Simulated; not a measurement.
# Fe2Al2F10Rh12Br6, r2SCAN: a self-consistent calculation at fixed positions

Program: an electronic-structure code (development build), plane waves with its own PAW datasets. The cell is a stack of two films. It was generated, and needn't be a real material.

## Input

Lengths are in Å, energies in eV and positions fractional. Keys for the starting density, mixing and convergence are left out.

```yaml
crystal:
  lattice:
    - [5.385406, 0.095356, 0.026422]
    - [2.552681, -5.783949, -0.06143]
    - [0.085451, 0.223655, 17.233509]
  atoms:
    - { symbol: Fe, position: [0.081619, 0.518774, 0.131217] }
    - { symbol: Fe, position: [0.643879, 0.868263, 0.29782] }
    - { symbol: Al, position: [0.044633, 0.004319, 0.140397] }
    - { symbol: Al, position: [0.696177, 0.385466, 0.296243] }
    - { symbol: F, position: [0.757337, 0.588702, 0.049176] }
    - { symbol: F, position: [0.370667, 0.910426, 0.203767] }
    - { symbol: F, position: [0.756829, 0.055754, 0.063349] }
    - { symbol: F, position: [0.386966, 0.416992, 0.228264] }
    - { symbol: F, position: [0.305282, 0.785406, 0.063757] }
    - { symbol: F, position: [0.90079, 0.140175, 0.218837] }
    - { symbol: F, position: [0.346837, 0.469549, 0.019339] }
    - { symbol: F, position: [0.952512, 0.779154, 0.182699] }
    - { symbol: F, position: [0.180047, 0.188497, 0.080741] }
    - { symbol: F, position: [0.783883, 0.536864, 0.240275] }
    - { symbol: Rh, position: [0.802006, 0.390744, 0.516917] }
    - { symbol: Rh, position: [0.214667, 0.69638, 0.722855] }
    - { symbol: Rh, position: [0.46897, 0.053125, 0.954313] }
    - { symbol: Rh, position: [0.782934, 0.907768, 0.510755] }
    - { symbol: Rh, position: [0.164648, 0.192813, 0.715579] }
    - { symbol: Rh, position: [0.504716, 0.533355, 0.94285] }
    - { symbol: Rh, position: [0.678393, 0.211457, 0.397808] }
    - { symbol: Rh, position: [0.936359, 0.544057, 0.630389] }
    - { symbol: Rh, position: [0.348626, 0.908252, 0.827939] }
    - { symbol: Rh, position: [0.371116, 0.371185, 0.500828] }
    - { symbol: Rh, position: [0.626292, 0.740206, 0.717118] }
    - { symbol: Rh, position: [0.018782, 0.014719, 0.957619] }
    - { symbol: Br, position: [0.973301, 0.59535, 0.377261] }
    - { symbol: Br, position: [0.345831, 0.916477, 0.580664] }
    - { symbol: Br, position: [0.687805, 0.230028, 0.822814] }
    - { symbol: Br, position: [0.347787, 0.895094, 0.419274] }
    - { symbol: Br, position: [0.709074, 0.220597, 0.628385] }
    - { symbol: Br, position: [0.030552, 0.492014, 0.86381] }
kpoints:
  mp_grid: { grid: [4, 3, 1], shift: [0.5, 0.0, 0.0] }
magnetization:
  spin_polarized: false
scf:
  occupations: { method: fermi_dirac }
  lower_state_search: "off"
hamiltonian:
  pseudopotentials: { kind: paw }
  xc: r2scan
total_charge: -2
basis:
  ecutwfc: 500
```

## Result

- Free energy: -111850.6911 eV per cell, -3495.3341 eV per atom (its zero depends on the PAW datasets)
- Energy extrapolated to zero smearing: -111850.0957 eV per cell
- Valence electrons: 356
- k-points at the start of the run: 6
- Spin: not polarised

Electrons near each atom are the smooth valence density's integral over a sphere (radii in Å: Fe 1.40, Al 1.40, F 0.96, Rh 1.40, Br 1.40). The spheres may overlap, only waves up to 11 Å⁻¹ are summed, and the values aren't ionic charges.

| Atom | Electrons |
|---|---|
| Fe 1 | 15.63 |
| Fe 2 | 15.29 |
| Al 3 | 4.18 |
| Al 4 | 4.22 |
| F 5 | 6.66 |
| F 6 | 6.74 |
| F 7 | 6.73 |
| F 8 | 6.72 |
| F 9 | 6.73 |
| F 10 | 6.89 |
| F 11 | 6.89 |
| F 12 | 6.88 |
| F 13 | 6.76 |
| F 14 | 6.89 |
| Rh 15 | 16.46 |
| Rh 16 | 16.21 |
| Rh 17 | 15.95 |
| Rh 18 | 16.04 |
| Rh 19 | 16.02 |
| Rh 20 | 16.54 |
| Rh 21 | 16.58 |
| Rh 22 | 16.56 |
| Rh 23 | 16.33 |
| Rh 24 | 16.25 |
| Rh 25 | 16.58 |
| Rh 26 | 15.94 |
| Br 27 | 6.18 |
| Br 28 | 6.11 |
| Br 29 | 6.05 |
| Br 30 | 6.10 |
| Br 31 | 6.24 |
| Br 32 | 6.00 |

Long-wave Fourier components of the smooth valence density, as its integral over the cell times exp(-iG·r), in electrons:

| h k l | d, Å | Re | Im |
|---|---|---|---|
| 0 0 1 | 17.229 | 3.98 | 18.6 |
| 0 0 2 | 8.614 | 18.0 | -15.8 |
| 0 1 0 | 5.827 | -0.24 | 10.1 |
| 0 0 3 | 5.743 | 3.89 | -0.79 |
| 0 1 -1 | 5.563 | 24.0 | 12.4 |
| 0 1 1 | 5.478 | 6.70 | 15.5 |
| 1 0 0 | 4.965 | -11.3 | 8.85 |
| 0 1 -2 | 4.885 | -14.6 | -70.7 |
| 1 1 0 | 4.810 | -14.3 | -8.66 |
| 1 0 1 | 4.795 | 26.7 | -49.0 |
| 0 1 2 | 4.770 | 8.47 | -2.90 |
| 1 0 -1 | 4.746 | -32.6 | -39.8 |
| 1 1 -1 | 4.636 | -18.7 | -18.1 |
| 1 1 1 | 4.630 | 47.7 | -12.4 |

This state isn't known to be the ground state.
